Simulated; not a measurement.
# FeAlF5, PBE +U: a self-consistent calculation at fixed positions

Program: an electronic-structure code (development build), plane waves with its own PAW datasets. The cell is strained, with displaced atoms. It was generated, and needn't be a real material.

## Input

Lengths are in Å, energies in eV and positions fractional. Keys for the starting density, mixing and convergence are left out.

```yaml
crystal:
  lattice:
    - [0.003486, 0.007643, 3.605535]
    - [3.775621, -3.117022, 1.799743]
    - [3.768985, 3.113249, -1.792464]
  atoms:
    - { symbol: Fe, position: [0.991872, 0.010191, 0.007938] }
    - { symbol: Al, position: [0.980679, 0.508449, 0.486084] }
    - { symbol: F, position: [0.991218, 0.732824, 0.745004] }
    - { symbol: F, position: [0.987694, 0.236991, 0.261954] }
    - { symbol: F, position: [0.488998, 0.509168, 0.480343] }
    - { symbol: F, position: [0.703301, 0.791176, 0.197444] }
    - { symbol: F, position: [0.304802, 0.210791, 0.793201] }
kpoints:
  mp_grid: { grid: [6, 4, 4], shift: [0.0, 0.5, 0.0] }
magnetization:
  spin_polarized: true
scf:
  occupations: { method: fermi_dirac }
hamiltonian:
  pseudopotentials: { kind: paw }
  xc: pbe
  hubbard:
    projectors: all-electron-ortho-atomic
    sites: [{ species: Fe, l: d, u_eff: 2.27 }]
basis:
  ecutwfc: 420
```

## Result

- Free energy: -9065.1005 eV per cell, -1295.0144 eV per atom (its zero depends on the PAW datasets)
- Energy extrapolated to zero smearing: -9065.1005 eV per cell
- Valence electrons: 54
- k-points at the start of the run: 48
- Spin: collinear
- Total spin moment of the cell: about 4.0 μB

Electrons near each atom are the smooth valence density's integral over a sphere (radii in Å: Fe 1.40, Al 1.40, F 0.96). The spheres may overlap, only waves up to 11 Å⁻¹ are summed, and the values aren't ionic charges. The spin moments are the program's own, from other spheres that don't overlap.

| Atom | Electrons | Spin moment, μB |
|---|---|---|
| Fe 1 | 15.39 | 3.23 |
| Al 2 | 4.33 | 0.00 |
| F 3 | 6.77 | 0.03 |
| F 4 | 6.80 | 0.07 |
| F 5 | 6.83 | 0.00 |
| F 6 | 6.78 | 0.04 |
| F 7 | 6.75 | 0.04 |

Eigenvalues of the Hubbard occupation matrices (spin up; spin down):

- Fe 1 3d: 0.98 1.00 1.00 1.00 1.00; 0.04 0.04 0.05 0.11 0.99

Long-wave Fourier components of the smooth valence density, as its integral over the cell times exp(-iG·r), in electrons:

| h k l | d, Å | Re | Im |
|---|---|---|---|
| 0 1 0 | 4.810 | 8.80 | -0.43 |
| 0 0 1 | 4.805 | 8.94 | -1.40 |
| 0 1 1 | 3.772 | 19.2 | -1.63 |
| 1 1 0 | 3.256 | 5.50 | 0.24 |
| 1 0 -1 | 3.251 | 4.71 | 1.40 |
| 1 0 0 | 3.127 | 14.0 | 1.10 |
| 0 1 -1 | 3.119 | 18.9 | 0.40 |
| 1 1 -1 | 3.116 | 14.7 | 3.26 |
| 1 1 1 | 2.409 | -7.59 | -2.58 |
| 1 -1 -1 | 2.406 | -6.95 | 1.86 |
| 0 2 0 | 2.405 | -3.11 | -3.54 |
| 1 2 0 | 2.405 | -5.78 | -2.91 |
| 0 0 2 | 2.402 | -2.81 | 0.14 |
| 1 0 -2 | 2.400 | -6.84 | 1.55 |

This state isn't known to be the ground state.
